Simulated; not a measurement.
# Sr2SbTaO6, LDA: a self-consistent calculation at fixed positions

Program: an electronic-structure code (development build), plane waves with its own PAW datasets. The cell is a known structure type with other elements put in, at an estimated volume. It was generated, and needn't be a real material.

## Input

Lengths are in Å, energies in eV and positions fractional. Keys for the starting density, mixing and convergence are left out.

```yaml
crystal:
  lattice:
    - [0.0, 5.840621, 0.0]
    - [5.840621, 0.0, 0.0]
    - [2.92031, 2.92031, -4.140631]
  atoms:
    - { symbol: Sr, position: [0.75, 0.25, 0.5] }
    - { symbol: Sr, position: [0.25, 0.75, 0.5] }
    - { symbol: Sb, position: [0.0, 0.0, 0.0] }
    - { symbol: Ta, position: [0.5, 0.5, 0.0] }
    - { symbol: O, position: [0.2641, 0.2641, 0.4718] }
    - { symbol: O, position: [0.7359, 0.7359, 0.5282] }
    - { symbol: O, position: [0.28, 0.2229, 0.0] }
    - { symbol: O, position: [0.2229, 0.72, 0.0] }
    - { symbol: O, position: [0.72, 0.7771, 0.0] }
    - { symbol: O, position: [0.7771, 0.28, 0.0] }
kpoints:
  mp_grid: { grid: [4, 4, 4], shift: [0.0, 0.0, 0.5] }
magnetization:
  spin_polarized: false
scf:
  occupations: { method: fermi_dirac, width: 0.0129 }
  lower_state_search: "off"
hamiltonian:
  pseudopotentials: { kind: paw }
  xc: lda
basis:
  ecutwfc: 420
```

## Result

- Free energy: -26248.0831 eV per cell, -2624.8083 eV per atom (its zero depends on the PAW datasets)
- Energy extrapolated to zero smearing: -26248.0831 eV per cell
- Valence electrons: 84
- k-points at the start of the run: 12
- Spin: not polarised

Electrons near each atom are the smooth valence density's integral over a sphere (radii in Å: Sr 1.40, Sb 1.40, Ta 1.40, O 0.95). The spheres may overlap, only waves up to 11 Å⁻¹ are summed, and the values aren't ionic charges.

| Atom | Electrons |
|---|---|
| Sr 1 | 7.97 |
| Sr 2 | 7.97 |
| Sb 3 | 13.52 |
| Ta 4 | 11.77 |
| O 5 | 5.71 |
| O 6 | 5.71 |
| O 7 | 5.69 |
| O 8 | 5.69 |
| O 9 | 5.69 |
| O 10 | 5.69 |

Long-wave Fourier components of the smooth valence density, as its integral over the cell times exp(-iG·r), in electrons:

| h k l | d, Å | Re | Im |
|---|---|---|---|
| 0 1 1 | 4.773 | 1.09 | 0.00 |
| 1 0 1 | 4.773 | 1.09 | 0.00 |
| 0 1 0 | 4.773 | 1.09 | 0.00 |
| 1 0 0 | 4.773 | 1.09 | 0.00 |
| 0 0 1 | 4.141 | 17.7 | 0.00 |
| 1 1 1 | 4.130 | 16.7 | 0.00 |
| 1 -1 0 | 4.130 | 16.7 | 0.00 |
| 1 1 0 | 2.924 | 14.5 | 0.00 |
| 1 1 2 | 2.924 | 14.5 | 0.00 |
| 1 -1 1 | 2.924 | 14.5 | 0.00 |
| 1 -1 -1 | 2.924 | 14.5 | 0.00 |
| 0 2 1 | 2.920 | 16.1 | 0.00 |
| 2 0 1 | 2.920 | 16.1 | 0.00 |
| 0 1 -1 | 2.496 | 4.41 | 0.00 |

This state isn't known to be the ground state.
